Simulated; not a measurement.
# LuO6, a composed functional: a self-consistent calculation at fixed positions

Program: an electronic-structure code (development build), plane waves with its own PAW datasets. The system is an isolated atom, molecule or cluster in a periodic box.

## Input

Lengths are in Å, energies in eV and positions fractional. Keys for the starting density, mixing and convergence are left out.

```yaml
crystal:
  lattice:
    - [12.647866, 0.0, 0.0]
    - [0.0, 12.856225, 0.0]
    - [0.0, 0.0, 12.869268]
  atoms:
    - { symbol: Lu, position: [0.502242907, 0.500030755, 0.502557818] }
    - { symbol: O, position: [0.53883422, 0.528498306, 0.340460026] }
    - { symbol: O, position: [0.435686838, 0.659194563, 0.51509201] }
    - { symbol: O, position: [0.346419795, 0.451392527, 0.450396093] }
    - { symbol: O, position: [0.653580205, 0.554625573, 0.549836169] }
    - { symbol: O, position: [0.561987943, 0.340805437, 0.485046292] }
    - { symbol: O, position: [0.459002552, 0.473948094, 0.659539974] }
kpoints:
  mp_grid: { grid: [1, 1, 1], shift: [0.0, 0.0, 0.0] }
magnetization:
  spin_polarized: true
scf:
  occupations: { method: gaussian, width: 0.0311 }
hamiltonian:
  pseudopotentials: { kind: paw }
  xc: { exchange: r2scan, correlation: pbe }
basis:
  ecutwfc: 500
```

## Result

- Free energy: -18132.4446 eV per cell, -2590.3492 eV per atom (its zero depends on the PAW datasets)
- Energy extrapolated to zero smearing: -18132.4446 eV per cell
- Valence electrons: 61
- k-points at the start of the run: 1
- Spin: collinear
- Total spin moment of the cell: about 9.0 μB

Electrons near each atom are the smooth valence density's integral over a sphere (radii in Å: Lu 1.40, O 0.95). The spheres may overlap, only waves up to 11 Å⁻¹ are summed, and the values aren't ionic charges. The spin moments are the program's own, from other spheres that don't overlap.

| Atom | Electrons | Spin moment, μB |
|---|---|---|
| Lu 1 | 23.29 | 0.09 |
| O 2 | 5.25 | 1.36 |
| O 3 | 5.23 | 1.41 |
| O 4 | 5.25 | 1.36 |
| O 5 | 5.27 | 1.32 |
| O 6 | 5.24 | 1.38 |
| O 7 | 5.27 | 1.31 |

Long-wave Fourier components of the smooth valence density, as its integral over the cell times exp(-iG·r), in electrons:

| h k l | d, Å | Re | Im |
|---|---|---|---|
| 0 0 1 | 12.869 | -53.5 | 0.40 |
| 0 1 0 | 12.856 | -53.4 | 0.31 |
| 1 0 0 | 12.648 | -53.2 | 0.18 |
| 0 1 1 | 9.095 | 45.9 | -0.65 |
| 0 1 -1 | 9.095 | 46.7 | 0.13 |
| 1 0 1 | 9.021 | 46.3 | -0.55 |
| 1 0 -1 | 9.021 | 46.5 | 0.18 |
| 1 1 0 | 9.016 | 46.8 | -0.32 |
| 1 -1 0 | 9.016 | 46.3 | 0.01 |
| 1 1 1 | 7.384 | -40.7 | 0.59 |
| 1 1 -1 | 7.384 | -40.8 | -0.01 |
| 1 -1 1 | 7.384 | -39.3 | 0.48 |
| 1 -1 -1 | 7.384 | -39.8 | -0.40 |
| 0 0 2 | 6.435 | 37.7 | -0.71 |

This state isn't known to be the ground state.
